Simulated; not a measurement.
# V2Cu2Sr3, PBE: a self-consistent calculation at fixed positions

Program: an electronic-structure code (development build), plane waves with its own PAW datasets. The cell is a known structure type with other elements put in, at an estimated volume. It was generated, and needn't be a real material.

## Input

Lengths are in Å, energies in eV and positions fractional. Keys for the starting density, mixing and convergence are left out.

```yaml
crystal:
  lattice:
    - [0.0, 0.0, 4.62299963]
    - [4.1750991, 0.0, 0.0]
    - [2.08754955, 9.25488104, -2.31149981]
  atoms:
    - { symbol: V, position: [0.3584, 0.6416, 0.7168], spin: 2, spin_axis: [0.21378, 0.94777, -0.23671] }
    - { symbol: V, position: [0.6416, 0.3584, 0.2832], spin: -2, spin_axis: [0.21378, 0.94777, -0.23671] }
    - { symbol: Cu, position: [0.4351, 0.0649, 0.8702], spin: 1, spin_axis: [0.21378, 0.94777, -0.23671] }
    - { symbol: Cu, position: [0.5649, 0.9351, 0.1298], spin: -1, spin_axis: [0.21378, 0.94777, -0.23671] }
    - { symbol: Sr, position: [0.0, 0.5, 0.0] }
    - { symbol: Sr, position: [0.1832, 0.8168, 0.3664] }
    - { symbol: Sr, position: [0.8168, 0.1832, 0.6336] }
kpoints:
  mp_grid: { grid: [4, 5, 2], shift: [0.0, 0.0, 0.5] }
magnetization:
  noncollinear: true
  spin_orbit: false
scf:
  occupations: { method: fermi_dirac }
hamiltonian:
  pseudopotentials: { kind: paw }
  xc: pbe
basis:
  ecutwfc: 420
```

## Result

- Free energy: -29704.0257 eV per cell, -4243.4322 eV per atom (its zero depends on the PAW datasets)
- Energy extrapolated to zero smearing: -29703.9370 eV per cell
- Valence electrons: 94
- k-points at the start of the run: 20
- Spin: spinor wavefunctions
- Total spin moment of the cell: about (0.0, 0.0, 0.0) μB

Electrons near each atom are the smooth valence density's integral over a sphere (radii in Å: V 1.40, Cu 1.40, Sr 1.40). The spheres may overlap, only waves up to 11 Å⁻¹ are summed, and the values aren't ionic charges. The spin moments are the program's own, under a smooth weight round each atom that overlaps its neighbours', so an atom can show some of a neighbour's spin and they needn't add up to the total.

| Atom | Electrons | Spin moment (x, y, z), μB |
|---|---|---|
| V 1 | 11.98 | 0.54, 2.37, -0.59 |
| V 2 | 11.98 | -0.54, -2.37, 0.59 |
| Cu 3 | 18.53 | 0.02, 0.09, -0.02 |
| Cu 4 | 18.53 | -0.02, -0.09, 0.02 |
| Sr 5 | 8.02 | 0.00, 0.00, 0.00 |
| Sr 6 | 8.14 | -0.01, -0.05, 0.01 |
| Sr 7 | 8.14 | 0.01, 0.05, -0.01 |

Long-wave Fourier components of the smooth valence density, as its integral over the cell times exp(-iG·r), in electrons:

| h k l | d, Å | Re | Im |
|---|---|---|---|
| 0 0 1 | 9.255 | 17.1 | 0.00 |
| 0 0 2 | 4.627 | -16.1 | 0.00 |
| 1 0 0 | 4.485 | -31.7 | 0.00 |
| 1 0 -1 | 4.485 | -31.7 | 0.00 |
| 0 1 0 | 4.073 | 16.2 | 0.00 |
| 0 1 1 | 4.073 | 16.2 | 0.00 |
| 1 0 1 | 3.700 | 0.97 | 0.00 |
| 1 0 -2 | 3.700 | 0.97 | 0.00 |
| 0 1 2 | 3.458 | 11.1 | 0.00 |
| 0 1 -1 | 3.458 | 11.1 | 0.00 |
| 1 1 0 | 3.099 | -7.73 | 0.00 |
| 1 -1 -1 | 3.099 | -7.72 | 0.00 |
| 0 0 3 | 3.085 | -0.15 | 0.00 |
| 1 1 1 | 2.938 | -33.6 | 0.00 |

This state isn't known to be the ground state.
